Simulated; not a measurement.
# Cl6PtMn, PBE: a self-consistent calculation at fixed positions

Program: an electronic-structure code (development build), plane waves with its own PAW datasets. The cell is a known structure type with other elements put in, then strained and with its atoms displaced. It was generated, and needn't be a real material.

## Input

Lengths are in Å, energies in eV and positions fractional. Keys for the starting density, mixing and convergence are left out.

```yaml
crystal:
  lattice:
    - [6.524682, 0.184038, 0.090821]
    - [-3.102959, 5.788536, -0.07473]
    - [-0.021619, -3.951915, 6.021523]
  atoms:
    - { symbol: Cl, position: [0.240251, 0.864854, 0.75194] }
    - { symbol: Cl, position: [0.885204, 0.115524, 0.750471] }
    - { symbol: Cl, position: [0.647404, 0.503164, 0.73587] }
    - { symbol: Cl, position: [0.7461, 0.099736, 0.230177] }
    - { symbol: Cl, position: [0.154554, 0.910203, 0.232407] }
    - { symbol: Cl, position: [0.389673, 0.501823, 0.236743] }
    - { symbol: Pt, position: [0.019312, 0.005595, 0.007502] }
    - { symbol: Mn, position: [0.510243, 0.009939, 0.505198] }
kpoints:
  mp_grid: { grid: [3, 4, 3], shift: [0.5, 0.0, 0.0] }
magnetization:
  spin_polarized: false
scf:
  occupations: { method: fermi_dirac }
  lower_state_search: "off"
hamiltonian:
  pseudopotentials: { kind: paw }
  xc: pbe
basis:
  ecutwfc: 420
```

## Result

- Free energy: -22899.9529 eV per cell, -2862.4941 eV per atom (its zero depends on the PAW datasets)
- Energy extrapolated to zero smearing: -22899.7565 eV per cell
- Valence electrons: 75
- k-points at the start of the run: 19
- Spin: not polarised

Electrons near each atom are the smooth valence density's integral over a sphere (radii in Å: Cl 1.28, Pt 1.40, Mn 1.40). The spheres may overlap, only waves up to 11 Å⁻¹ are summed, and the values aren't ionic charges.

| Atom | Electrons |
|---|---|
| Cl 1 | 6.11 |
| Cl 2 | 6.08 |
| Cl 3 | 6.08 |
| Cl 4 | 6.10 |
| Cl 5 | 6.19 |
| Cl 6 | 6.07 |
| Pt 7 | 16.70 |
| Mn 8 | 13.76 |

Long-wave Fourier components of the smooth valence density, as its integral over the cell times exp(-iG·r), in electrons:

| h k l | d, Å | Re | Im |
|---|---|---|---|
| 0 0 1 | 6.000 | 3.66 | -0.21 |
| 0 1 -1 | 5.603 | 4.15 | 1.87 |
| 1 0 0 | 5.585 | 1.93 | -0.98 |
| 1 -1 0 | 5.275 | 3.20 | -1.55 |
| 0 1 0 | 4.893 | 32.5 | -0.95 |
| 1 0 -1 | 4.853 | 32.0 | -4.40 |
| 1 -1 1 | 4.799 | 31.2 | -2.64 |
| 1 0 1 | 3.598 | 19.4 | -1.75 |
| 0 1 -2 | 3.592 | 19.0 | 0.60 |
| 1 -1 -1 | 3.450 | 18.6 | 1.02 |
| 1 1 -1 | 3.442 | 13.5 | -2.15 |
| 1 -2 1 | 3.277 | 10.3 | -1.51 |
| 2 -1 0 | 3.258 | 11.2 | -2.17 |
| 1 -1 2 | 3.065 | -0.57 | -1.48 |

This state isn't known to be the ground state.
